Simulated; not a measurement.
# BaNbO3, PBE: a self-consistent calculation at fixed positions

Program: an electronic-structure code (development build), plane waves with its own PAW datasets. The cell is strained, with displaced atoms. It was generated, and needn't be a real material.

## Input

Lengths are in Å, energies in eV and positions fractional. Keys for the starting density, mixing and convergence are left out.

```yaml
crystal:
  lattice:
    - [4.031909, 0.004929, -0.034591]
    - [0.004929, 4.138257, 0.000473]
    - [-0.034591, 0.000473, 4.107885]
  atoms:
    - { symbol: Ba, position: [0.502992, 0.507177, 0.509844] }
    - { symbol: Nb, position: [0.013915, 0.010913, 0.991375] }
    - { symbol: O, position: [0.989625, 0.001175, 0.502712] }
    - { symbol: O, position: [0.503872, 0.002851, 0.002277] }
    - { symbol: O, position: [0.997562, 0.493759, 0.985916] }
kpoints:
  mp_grid: { grid: [5, 4, 5], shift: [0.5, 0.0, 0.5] }
magnetization:
  spin_polarized: false
scf:
  occupations: { method: cold, width: 0.0255 }
  lower_state_search: "off"
hamiltonian:
  pseudopotentials: { kind: paw }
  xc: pbe
basis:
  ecutwfc: 420
```

## Result

- Free energy: -12210.7785 eV per cell, -2442.1557 eV per atom (its zero depends on the PAW datasets)
- Energy extrapolated to zero smearing: -12210.7783 eV per cell
- Valence electrons: 41
- k-points at the start of the run: 51
- Spin: not polarised

Electrons near each atom are the smooth valence density's integral over a sphere (radii in Å: Ba 1.40, Nb 1.40, O 0.95). The spheres may overlap, only waves up to 11 Å⁻¹ are summed, and the values aren't ionic charges.

| Atom | Electrons |
|---|---|
| Ba 1 | 7.42 |
| Nb 2 | 11.91 |
| O 3 | 5.73 |
| O 4 | 5.76 |
| O 5 | 5.73 |

Long-wave Fourier components of the smooth valence density, as the integral over the cell of the density times exp(-iG·r), in electrons:

| h k l | d, Å | Re | Im |
|---|---|---|---|
| 0 1 0 | 4.138 | 8.59 | -0.70 |
| 0 0 1 | 4.107 | 8.58 | 1.30 |
| 1 0 0 | 4.032 | 8.53 | -0.12 |
| 0 1 1 | 2.916 | 5.33 | -1.04 |
| 0 1 -1 | 2.915 | 5.27 | -0.59 |
| 1 0 -1 | 2.902 | 5.21 | -1.43 |
| 1 1 0 | 2.891 | 5.15 | -1.02 |
| 1 -1 0 | 2.884 | 5.19 | 0.42 |
| 1 0 1 | 2.853 | 5.06 | -0.05 |
| 1 1 -1 | 2.378 | -8.27 | -1.11 |
| 1 -1 -1 | 2.374 | -8.13 | -0.48 |
| 1 1 1 | 2.351 | -8.02 | -0.74 |
| 1 -1 1 | 2.347 | -8.03 | -0.12 |
| 0 2 0 | 2.069 | 14.6 | -0.55 |

This state isn't known to be the ground state.
